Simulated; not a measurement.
# Pt6Nb2, revPBE with spin-orbit coupling: a self-consistent calculation at fixed positions

Program: an electronic-structure code (development build), plane waves with its own PAW datasets. The cell is a known structure type with other elements put in, at an estimated volume. It was generated, and needn't be a real material.

## Input

Lengths are in Å, energies in eV and positions fractional. Keys for the starting density, mixing and convergence are left out.

```yaml
crystal:
  lattice:
    - [5.470088, 0.0, 0.0]
    - [0.0, 4.504082, 0.0]
    - [0.0, 0.0, 4.814231]
  atoms:
    - { symbol: Pt, position: [0.0, 0.5, 0.345] }
    - { symbol: Pt, position: [0.5, 0.0, 0.655] }
    - { symbol: Pt, position: [0.25, 0.0, 0.155] }
    - { symbol: Pt, position: [0.75, 0.0, 0.155] }
    - { symbol: Pt, position: [0.75, 0.5, 0.845] }
    - { symbol: Pt, position: [0.25, 0.5, 0.845] }
    - { symbol: Nb, position: [0.0, 0.0, 0.655], spin: 1, spin_axis: [0.0, 0.0, 1.0] }
    - { symbol: Nb, position: [0.5, 0.5, 0.345], spin: 1, spin_axis: [0.0, 0.0, 1.0] }
kpoints:
  mp_grid: { grid: [4, 4, 4], shift: [0.0, 0.5, 0.5] }
magnetization:
  noncollinear: true
  spin_orbit: true
scf:
  occupations: { method: cold, width: 0.1794 }
hamiltonian:
  pseudopotentials: { kind: paw_fr }
  xc: revpbe
basis:
  ecutwfc: 420
```

## Result

- Free energy: -84525.1915 eV per cell, -10565.6489 eV per atom (its zero depends on the PAW datasets)
- Energy extrapolated to zero smearing: -84525.1940 eV per cell
- Valence electrons: 134
- k-points at the start of the run: 12
- Spin: spinor wavefunctions, with every site's spin moment under 0.01 μB

Electrons near each atom are the smooth valence density's integral over a sphere (radii in Å: Pt 1.40, Nb 1.40). The spheres may overlap, only waves up to 11 Å⁻¹ are summed, and the values aren't ionic charges.

| Atom | Electrons |
|---|---|
| Pt 1 | 17.30 |
| Pt 2 | 17.30 |
| Pt 3 | 17.29 |
| Pt 4 | 17.29 |
| Pt 5 | 17.29 |
| Pt 6 | 17.29 |
| Nb 7 | 11.53 |
| Nb 8 | 11.53 |

Long-wave Fourier components of the smooth valence density, as its integral over the cell times exp(-iG·r), in electrons:

| h k l | d, Å | Re | Im |
|---|---|---|---|
| 0 0 1 | 4.814 | 5.34 | 0.00 |
| 1 0 1 | 3.614 | 0.00 | -7.37 |
| 1 0 -1 | 3.614 | 0.00 | 7.37 |
| 1 1 0 | 3.477 | -8.80 | 0.00 |
| 1 -1 0 | 3.477 | -8.80 | 0.00 |
| 0 1 1 | 3.289 | 0.00 | -7.16 |
| 0 1 -1 | 3.289 | 0.00 | 7.16 |
| 1 1 1 | 2.819 | 4.46 | 0.00 |
| 1 1 -1 | 2.819 | 4.46 | 0.00 |
| 1 -1 1 | 2.819 | 4.46 | 0.00 |
| 1 -1 -1 | 2.819 | 4.46 | 0.00 |
| 2 0 0 | 2.735 | -7.63 | 0.00 |
| 0 0 2 | 2.407 | -22.3 | 0.00 |
| 2 0 1 | 2.378 | -33.6 | 0.00 |

This state isn't known to be the ground state.
